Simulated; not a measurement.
# V3CeNi2, PBE: a self-consistent calculation at fixed positions

Program: an electronic-structure code (development build), plane waves with its own PAW datasets. The cell is a known structure type with other elements put in, at an estimated volume. It was generated, and needn't be a real material.

## Input

Lengths are in Å, energies in eV and positions fractional. Keys for the starting density, mixing and convergence are left out.

```yaml
crystal:
  lattice:
    - [5.25220844, 0.0, 0.0]
    - [-2.62610422, 4.54854895, 0.0]
    - [0.0, 0.0, 4.05844189]
  atoms:
    - { symbol: V, position: [0.5, 0.0, 0.5] }
    - { symbol: V, position: [0.5, 0.5, 0.5] }
    - { symbol: V, position: [0.0, 0.5, 0.5] }
    - { symbol: Ce, position: [0.0, 0.0, 0.0] }
    - { symbol: Ni, position: [0.3333, 0.6667, 0.0] }
    - { symbol: Ni, position: [0.6666, 0.3333, 0.0] }
kpoints:
  mp_grid: { grid: [4, 4, 5], shift: [0.0, 0.0, 0.0] }
magnetization:
  spin_polarized: true
scf:
  occupations: { method: gaussian, width: 0.1063 }
hamiltonian:
  pseudopotentials: { kind: paw }
  xc: pbe
basis:
  ecutwfc: 420
```

## Result

- Free energy: -26991.6407 eV per cell, -4498.6068 eV per atom (its zero depends on the PAW datasets)
- Energy extrapolated to zero smearing: -26991.6036 eV per cell
- Valence electrons: 87
- k-points at the start of the run: 21
- Spin: collinear
- Total spin moment of the cell: about -3.7 μB

Electrons near each atom are the smooth valence density's integral over a sphere (radii in Å: V 1.40, Ce 1.40, Ni 1.38). The spheres may overlap, only waves up to 11 Å⁻¹ are summed, and the values aren't ionic charges. The spin moments are the program's own, from other spheres that don't overlap.

| Atom | Electrons | Spin moment, μB |
|---|---|---|
| V 1 | 12.33 | -0.74 |
| V 2 | 12.33 | -0.74 |
| V 3 | 12.33 | -0.74 |
| Ce 4 | 9.33 | -0.36 |
| Ni 5 | 17.85 | -0.24 |
| Ni 6 | 17.85 | -0.24 |

Long-wave Fourier components of the smooth valence density, as its integral over the cell times exp(-iG·r), in electrons:

| h k l | d, Å | Re | Im |
|---|---|---|---|
| 0 1 0 | 4.548 | -18.6 | 0.00 |
| 1 0 0 | 4.548 | -18.6 | 0.00 |
| 1 -1 0 | 4.548 | -18.6 | 0.00 |
| 0 0 1 | 4.058 | 7.49 | 0.00 |
| 0 1 1 | 3.028 | -0.67 | 0.00 |
| 0 1 -1 | 3.028 | -0.67 | 0.00 |
| 1 0 1 | 3.028 | -0.67 | 0.00 |
| 1 0 -1 | 3.028 | -0.67 | 0.00 |
| 1 -1 1 | 3.028 | -0.67 | 0.00 |
| 1 -1 -1 | 3.028 | -0.67 | 0.00 |
| 1 1 0 | 2.626 | 21.4 | 0.01 |
| 1 -2 0 | 2.626 | 21.4 | 0.01 |
| 2 -1 0 | 2.626 | 21.4 | 0.02 |
| 0 2 0 | 2.274 | 10.4 | 0.00 |

This state isn't known to be the ground state. An open f shell has many self-consistent states, and a run often ends in a higher one.
